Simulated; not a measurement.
# Tl4Ca2O8, BLYP: a self-consistent calculation at fixed positions

Program: an electronic-structure code (development build), plane waves with its own PAW datasets. The cell is strained, with displaced atoms. It was generated, and needn't be a real material.

## Input

Lengths are in Å, energies in eV and positions fractional. Keys for the starting density, mixing and convergence are left out.

```yaml
crystal:
  lattice:
    - [3.3735, 0.007735, -0.000147]
    - [1.673931, -5.577891, -0.035895]
    - [0.000463, -0.068114, -10.573373]
  atoms:
    - { symbol: Tl, position: [0.348534, 0.237015, 0.932166] }
    - { symbol: Tl, position: [0.62657, 0.732931, 0.424471] }
    - { symbol: Tl, position: [0.577708, 0.739919, 0.071506] }
    - { symbol: Tl, position: [0.369178, 0.267913, 0.55426] }
    - { symbol: Ca, position: [0.07666, 0.745983, 0.748491] }
    - { symbol: Ca, position: [0.927185, 0.182321, 0.249761] }
    - { symbol: O, position: [0.266596, 0.426259, 0.375578] }
    - { symbol: O, position: [0.699007, 0.584422, 0.871896] }
    - { symbol: O, position: [0.715314, 0.584972, 0.617039] }
    - { symbol: O, position: [0.340198, 0.419958, 0.131053] }
    - { symbol: O, position: [0.994988, 0.023848, 0.997303] }
    - { symbol: O, position: [0.922695, 0.015988, 0.48707] }
    - { symbol: O, position: [0.483705, 0.118978, 0.741221] }
    - { symbol: O, position: [0.581543, 0.863803, 0.245723] }
kpoints:
  mp_grid: { grid: [6, 3, 2], shift: [0.5, 0.5, 0.5] }
magnetization:
  spin_polarized: false
scf:
  occupations: { method: fermi_dirac }
  lower_state_search: "off"
hamiltonian:
  pseudopotentials: { kind: paw }
  xc: blyp
basis:
  ecutwfc: 420
```

## Result

- Free energy: -54084.6323 eV per cell, -3863.1880 eV per atom (its zero depends on the PAW datasets)
- Energy extrapolated to zero smearing: -54084.6291 eV per cell
- Valence electrons: 120
- k-points at the start of the run: 18
- Spin: not polarised

Electrons near each atom are the smooth valence density's integral over a sphere (radii in Å: Tl 1.40, Ca 1.40, O 0.95). The spheres may overlap, only waves up to 11 Å⁻¹ are summed, and the values aren't ionic charges.

| Atom | Electrons |
|---|---|
| Tl 1 | 11.37 |
| Tl 2 | 11.40 |
| Tl 3 | 11.39 |
| Tl 4 | 11.42 |
| Ca 5 | 8.60 |
| Ca 6 | 8.49 |
| O 7 | 5.61 |
| O 8 | 5.57 |
| O 9 | 5.60 |
| O 10 | 5.56 |
| O 11 | 5.66 |
| O 12 | 5.63 |
| O 13 | 5.60 |
| O 14 | 5.75 |

Long-wave Fourier components of the smooth valence density, as its integral over the cell times exp(-iG·r), in electrons:

| h k l | d, Å | Re | Im |
|---|---|---|---|
| 0 0 1 | 10.573 | -0.95 | -2.35 |
| 0 1 0 | 5.581 | 0.23 | 0.19 |
| 0 0 2 | 5.286 | 11.0 | 1.57 |
| 0 1 1 | 4.962 | 4.13 | -1.95 |
| 0 1 -1 | 4.910 | 0.68 | 2.28 |
| 0 1 2 | 3.863 | -0.10 | -2.78 |
| 0 1 -2 | 3.814 | -1.43 | -4.91 |
| 0 0 3 | 3.524 | -1.73 | -1.49 |
| 1 0 0 | 3.233 | -15.7 | 1.80 |
| 1 1 0 | 3.225 | -14.5 | 1.04 |
| 1 0 -1 | 3.095 | -5.13 | -4.67 |
| 1 0 1 | 3.089 | 2.29 | -2.20 |
| 1 1 1 | 3.088 | -6.65 | -7.96 |
| 1 1 -1 | 3.082 | 11.2 | -2.02 |

This state isn't known to be the ground state.
